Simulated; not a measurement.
# H2, PBE: a self-consistent calculation at fixed positions

Program: an electronic-structure code (development build), plane waves with its own PAW datasets. The cell is a crystal's, with a point defect. It was generated, and needn't be a real material.

## Input

Lengths are in Å, energies in eV and positions fractional. Keys for the starting density, mixing and convergence are left out.

```yaml
crystal:
  lattice:
    - [0.012178, 2.589841, 2.569308]
    - [2.599481, 0.007971, 2.573515]
    - [2.606822, 2.601389, 0.00063]
  atoms:
    - { symbol: H, position: [0.204731, 0.299707, 0.263764] }
    - { symbol: H, position: [0.792087, 0.814824, 0.679267] }
kpoints:
  mp_grid: { grid: [6, 6, 6], shift: [0.5, 0.5, 0.5] }
magnetization:
  spin_polarized: false
scf:
  occupations: { method: fermi_dirac }
  lower_state_search: "off"
hamiltonian:
  pseudopotentials: { kind: paw }
  xc: pbe
basis:
  ecutwfc: 420
```

## Result

- Free energy: -27.0200 eV per cell, -13.5100 eV per atom (its zero depends on the PAW datasets)
- Energy extrapolated to zero smearing: -27.0111 eV per cell
- Valence electrons: 2
- k-points at the start of the run: 108
- Spin: not polarised

Electrons near each atom are the smooth valence density's integral over a sphere (radii in Å: H 0.66). The spheres may overlap, only waves up to 11 Å⁻¹ are summed, and the values aren't ionic charges.

| Atom | Electrons |
|---|---|
| H 1 | 0.39 |
| H 2 | 0.39 |

Long-wave Fourier components of the smooth valence density, as its integral over the cell times exp(-iG·r), in electrons:

| h k l | d, Å | Re | Im |
|---|---|---|---|
| 1 1 1 | 2.995 | -0.08 | 0.01 |
| 0 0 1 | 2.994 | -0.33 | -0.06 |
| 0 1 0 | 2.982 | 0.06 | -0.02 |
| 1 0 0 | 2.976 | 0.34 | 0.00 |
| 0 1 1 | 2.597 | -0.81 | 0.15 |
| 1 0 1 | 2.592 | -0.84 | -0.16 |
| 1 1 0 | 2.571 | -0.72 | 0.26 |
| 1 1 2 | 1.841 | 0.47 | 0.00 |
| 1 2 1 | 1.829 | 0.40 | -0.23 |
| 1 -1 0 | 1.828 | 0.43 | 0.17 |
| 0 1 -1 | 1.827 | 0.38 | -0.23 |
| 1 0 -1 | 1.825 | 0.38 | -0.07 |
| 2 1 1 | 1.824 | 0.43 | -0.07 |
| 1 2 2 | 1.568 | -0.05 | 0.02 |

This state isn't known to be the ground state.
